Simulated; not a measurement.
# PdCoO2, r2SCAN: a self-consistent calculation at fixed positions

Program: an electronic-structure code (development build), plane waves with its own PAW datasets. The cell is strained, with displaced atoms. It was generated, and needn't be a real material.

## Input

Lengths are in Å, energies in eV and positions fractional. Keys for the starting density, mixing and convergence are left out.

```yaml
crystal:
  lattice:
    - [1.382684, 2.342697, 0.12897]
    - [-1.416922, 2.362464, 0.024868]
    - [0.229497, -1.382321, 5.713938]
  atoms:
    - { symbol: Pd, position: [0.006024, 0.985727, 0.004531] }
    - { symbol: Co, position: [0.495719, 0.505005, 0.487105] }
    - { symbol: O, position: [0.152132, 0.117258, 0.330695] }
    - { symbol: O, position: [0.901201, 0.898093, 0.665285] }
kpoints:
  mp_grid: { grid: [7, 7, 3], shift: [0.5, 0.0, 0.5] }
magnetization:
  spin_polarized: false
scf:
  occupations: { method: fermi_dirac }
  lower_state_search: "off"
hamiltonian:
  pseudopotentials: { kind: paw }
  xc: r2scan
basis:
  ecutwfc: 500
```

## Result

- Free energy: -13252.9985 eV per cell, -3313.2496 eV per atom (its zero depends on the PAW datasets)
- Energy extrapolated to zero smearing: -13252.9935 eV per cell
- Valence electrons: 47
- k-points at the start of the run: 74
- Spin: not polarised

Electrons near each atom are the smooth valence density's integral over a sphere (radii in Å: Pd 1.40, Co 1.39, O 0.95). The spheres may overlap, only waves up to 11 Å⁻¹ are summed, and the values aren't ionic charges.

| Atom | Electrons |
|---|---|
| Pd 1 | 17.72 |
| Co 2 | 18.63 |
| O 3 | 5.92 |
| O 4 | 5.83 |

Long-wave Fourier components of the smooth valence density, as its integral over the cell times exp(-iG·r), in electrons:

| h k l | d, Å | Re | Im |
|---|---|---|---|
| 0 0 1 | 5.744 | -5.02 | -1.74 |
| 0 0 2 | 2.872 | 19.0 | 1.20 |
| 1 0 0 | 2.392 | 3.47 | -1.53 |
| 0 1 0 | 2.386 | 4.00 | 0.89 |
| 0 1 -1 | 2.349 | 21.1 | -0.21 |
| 1 1 -1 | 2.307 | 3.91 | 0.32 |
| 1 1 0 | 2.305 | 20.3 | 0.25 |
| 1 0 -1 | 2.240 | 20.8 | -0.98 |
| 1 0 1 | 2.177 | 12.1 | 1.57 |
| 0 1 1 | 2.082 | 11.8 | 1.18 |
| 0 1 -2 | 2.011 | -7.73 | 3.38 |
| 1 1 -2 | 2.007 | 11.5 | 0.54 |
| 1 1 1 | 2.003 | -7.50 | 0.55 |
| 0 0 3 | 1.915 | 3.85 | -2.64 |

This state isn't known to be the ground state.
